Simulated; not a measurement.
# Ti2Ru2, PBE: a self-consistent calculation at fixed positions

Program: an electronic-structure code (development build), plane waves with its own PAW datasets. The cell is a known structure type with other elements put in, then strained and with its atoms displaced. It was generated, and needn't be a real material.

## Input

Lengths are in Å, energies in eV and positions fractional. Keys for the starting density, mixing and convergence are left out.

```yaml
crystal:
  lattice:
    - [2.99186, 0.022058, 0.027897]
    - [-0.633386, 4.714203, -0.096518]
    - [0.039723, -0.080196, 4.24271]
  atoms:
    - { symbol: Ti, position: [0.517333, 0.300695, 0.237742] }
    - { symbol: Ti, position: [0.432615, 0.754968, 0.684054] }
    - { symbol: Ru, position: [0.970201, 0.167835, 0.694607] }
    - { symbol: Ru, position: [0.899019, 0.817591, 0.196146] }
kpoints:
  mp_grid: { grid: [6, 4, 4], shift: [0.0, 0.5, 0.5] }
magnetization:
  spin_polarized: false
scf:
  occupations: { method: fermi_dirac }
  lower_state_search: "off"
hamiltonian:
  pseudopotentials: { kind: paw }
  xc: pbe
basis:
  ecutwfc: 420
```

## Result

- Free energy: -16757.8889 eV per cell, -4189.4722 eV per atom (its zero depends on the PAW datasets)
- Energy extrapolated to zero smearing: -16757.8302 eV per cell
- Valence electrons: 56
- k-points at the start of the run: 48
- Spin: not polarised

Electrons near each atom are the smooth valence density's integral over a sphere (radii in Å: Ti 1.40, Ru 1.40). The spheres may overlap, only waves up to 11 Å⁻¹ are summed, and the values aren't ionic charges.

| Atom | Electrons |
|---|---|
| Ti 1 | 11.16 |
| Ti 2 | 11.38 |
| Ru 3 | 15.48 |
| Ru 4 | 15.43 |

Long-wave Fourier components of the smooth valence density, as its integral over the cell times exp(-iG·r), in electrons:

| h k l | d, Å | Re | Im |
|---|---|---|---|
| 0 1 0 | 4.716 | 9.03 | 1.03 |
| 0 0 1 | 4.240 | -3.11 | -0.79 |
| 0 1 -1 | 3.215 | -3.55 | -0.92 |
| 0 1 1 | 3.095 | 2.14 | 5.76 |
| 1 0 0 | 2.968 | 3.34 | 5.35 |
| 1 -1 0 | 2.667 | 8.72 | 3.42 |
| 1 0 1 | 2.447 | 7.12 | 4.30 |
| 1 0 -1 | 2.416 | -4.63 | -0.15 |
| 1 1 0 | 2.381 | 7.91 | 1.49 |
| 0 2 0 | 2.358 | -19.1 | 3.03 |
| 1 -1 1 | 2.293 | -17.4 | -13.0 |
| 1 -1 -1 | 2.224 | 21.2 | 1.18 |
| 0 0 2 | 2.120 | -18.3 | -12.6 |
| 0 2 -1 | 2.095 | -10.5 | 3.12 |

This state isn't known to be the ground state.
